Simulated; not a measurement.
# O2CSN2H4, PBE: a self-consistent calculation at fixed positions

Program: an electronic-structure code (development build), plane waves with its own PAW datasets. The system is an isolated atom, molecule or cluster in a periodic box.

## Input

Lengths are in Å, energies in eV and positions fractional. Keys for the starting density, mixing and convergence are left out.

```yaml
crystal:
  lattice:
    - [12.898183, 0.0, 0.0]
    - [0.0, 12.017004, 0.0]
    - [0.0, 0.0, 12.575258]
  atoms:
    - { symbol: O, position: [0.508746122, 0.517939746, 0.403873404] }
    - { symbol: C, position: [0.548742297, 0.463003542, 0.492260165] }
    - { symbol: S, position: [0.440258879, 0.420664737, 0.563790576] }
    - { symbol: O, position: [0.365823418, 0.485317159, 0.496088941] }
    - { symbol: "N", position: [0.411048307, 0.560426565, 0.429959366] }
    - { symbol: "N", position: [0.619659323, 0.53930239, 0.542056938] }
    - { symbol: H, position: [0.594863249, 0.392648408, 0.46915175] }
    - { symbol: H, position: [0.383761201, 0.582370697, 0.375217543] }
    - { symbol: H, position: [0.634176582, 0.50515912, 0.624782457] }
    - { symbol: H, position: [0.569706208, 0.607351592, 0.560954679] }
kpoints:
  mp_grid: { grid: [1, 1, 1], shift: [0.0, 0.0, 0.0] }
magnetization:
  spin_polarized: false
scf:
  occupations: { method: cold, width: 0.0345 }
  lower_state_search: "off"
hamiltonian:
  pseudopotentials: { kind: paw }
  xc: pbe
basis:
  ecutwfc: 420
```

## Result

- Free energy: -3111.0274 eV per cell, -311.1027 eV per atom (its zero depends on the PAW datasets)
- Energy extrapolated to zero smearing: -3111.0274 eV per cell
- Valence electrons: 36
- k-points at the start of the run: 1
- Spin: not polarised

Electrons near each atom are the smooth valence density's integral over a sphere (radii in Å: O 0.95, C 1.06, S 1.32, N 1.02, H 0.66). The spheres may overlap, only waves up to 11 Å⁻¹ are summed, and the values aren't ionic charges.

| Atom | Electrons |
|---|---|
| O 1 | 5.99 |
| C 2 | 5.02 |
| S 3 | 6.65 |
| O 4 | 6.15 |
| N 5 | 5.90 |
| N 6 | 5.34 |
| H 7 | 0.91 |
| H 8 | 1.43 |
| H 9 | 0.78 |
| H 10 | 0.88 |

Long-wave Fourier components of the smooth valence density, as its integral over the cell times exp(-iG·r), in electrons:

| h k l | d, Å | Re | Im |
|---|---|---|---|
| 1 0 0 | 12.898 | -29.5 | -3.20 |
| 0 0 1 | 12.575 | -32.2 | -2.08 |
| 0 1 0 | 12.017 | -32.9 | 0.06 |
| 1 0 1 | 9.004 | 24.5 | 5.21 |
| 1 0 -1 | 9.004 | 28.1 | 0.66 |
| 1 1 0 | 8.792 | 26.2 | 3.03 |
| 1 -1 0 | 8.792 | 27.8 | 2.69 |
| 0 1 1 | 8.688 | 31.2 | 2.30 |
| 0 1 -1 | 8.688 | 27.8 | -2.04 |
| 1 1 1 | 7.206 | -23.1 | -6.57 |
| 1 1 -1 | 7.206 | -23.5 | 0.62 |
| 1 -1 1 | 7.206 | -21.5 | -3.47 |
| 1 -1 -1 | 7.206 | -28.0 | -1.24 |
| 2 0 0 | 6.449 | 14.5 | 4.36 |

This state isn't known to be the ground state.
